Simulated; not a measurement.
# I2Ba2H2, a composed functional: a self-consistent calculation at fixed positions

Program: an electronic-structure code (development build), plane waves with its own PAW datasets. The cell is disordered. It was generated, and needn't be a real material.

## Input

Lengths are in Å, energies in eV and positions fractional. Keys for the starting density, mixing and convergence are left out.

```yaml
crystal:
  lattice:
    - [5.276337, -0.049807, -0.668309]
    - [-0.246836, 5.868598, -0.296325]
    - [0.87074, 0.458326, 5.571567]
  atoms:
    - { symbol: I, position: [0.066851, 0.597037, 0.778218] }
    - { symbol: I, position: [0.70037, 0.203958, 0.94721] }
    - { symbol: Ba, position: [0.515929, 0.686449, 0.203367] }
    - { symbol: Ba, position: [0.037995, 0.111431, 0.444489] }
    - { symbol: H, position: [0.492706, 0.332592, 0.532536] }
    - { symbol: H, position: [0.324979, 0.291638, 0.799588] }
kpoints:
  mp_grid: { grid: [4, 3, 3], shift: [0.5, 0.5, 0.5] }
magnetization:
  spin_polarized: false
scf:
  occupations: { method: gaussian, width: 0.1011 }
  lower_state_search: "off"
hamiltonian:
  pseudopotentials: { kind: paw }
  xc: { exchange: r2scan, correlation: pbe }
basis:
  ecutwfc: 500
```

## Result

- Free energy: -27017.0926 eV per cell, -4502.8488 eV per atom (its zero depends on the PAW datasets)
- Energy extrapolated to zero smearing: -27017.0797 eV per cell
- Valence electrons: 56
- k-points at the start of the run: 18
- Spin: not polarised

Electrons near each atom are the smooth valence density's integral over a sphere (radii in Å: I 1.40, Ba 1.40, H 0.66). The spheres may overlap, only waves up to 11 Å⁻¹ are summed, and the values aren't ionic charges.

| Atom | Electrons |
|---|---|
| I 1 | 15.14 |
| I 2 | 15.19 |
| Ba 3 | 7.35 |
| Ba 4 | 7.37 |
| H 5 | 0.59 |
| H 6 | 0.58 |

Long-wave Fourier components of the smooth valence density, as its integral over the cell times exp(-iG·r), in electrons:

| h k l | d, Å | Re | Im |
|---|---|---|---|
| 0 1 0 | 5.873 | -5.86 | -5.61 |
| 0 0 1 | 5.654 | 11.0 | 11.2 |
| 1 0 0 | 5.311 | 7.09 | 5.91 |
| 0 1 1 | 4.127 | -1.11 | -13.6 |
| 1 -1 0 | 4.031 | -16.2 | 3.18 |
| 0 1 -1 | 4.021 | -3.26 | 3.59 |
| 1 0 1 | 3.929 | -4.76 | 23.8 |
| 1 1 0 | 3.853 | 8.03 | 10.1 |
| 1 0 -1 | 3.816 | -8.65 | -1.11 |
| 1 -1 1 | 3.289 | -8.90 | -16.7 |
| 1 -1 -1 | 3.276 | -21.5 | 15.7 |
| 1 1 1 | 3.243 | -11.2 | 3.63 |
| 1 1 -1 | 3.129 | 20.5 | 13.2 |
| 0 2 0 | 2.937 | -7.74 | -19.5 |

This state isn't known to be the ground state.
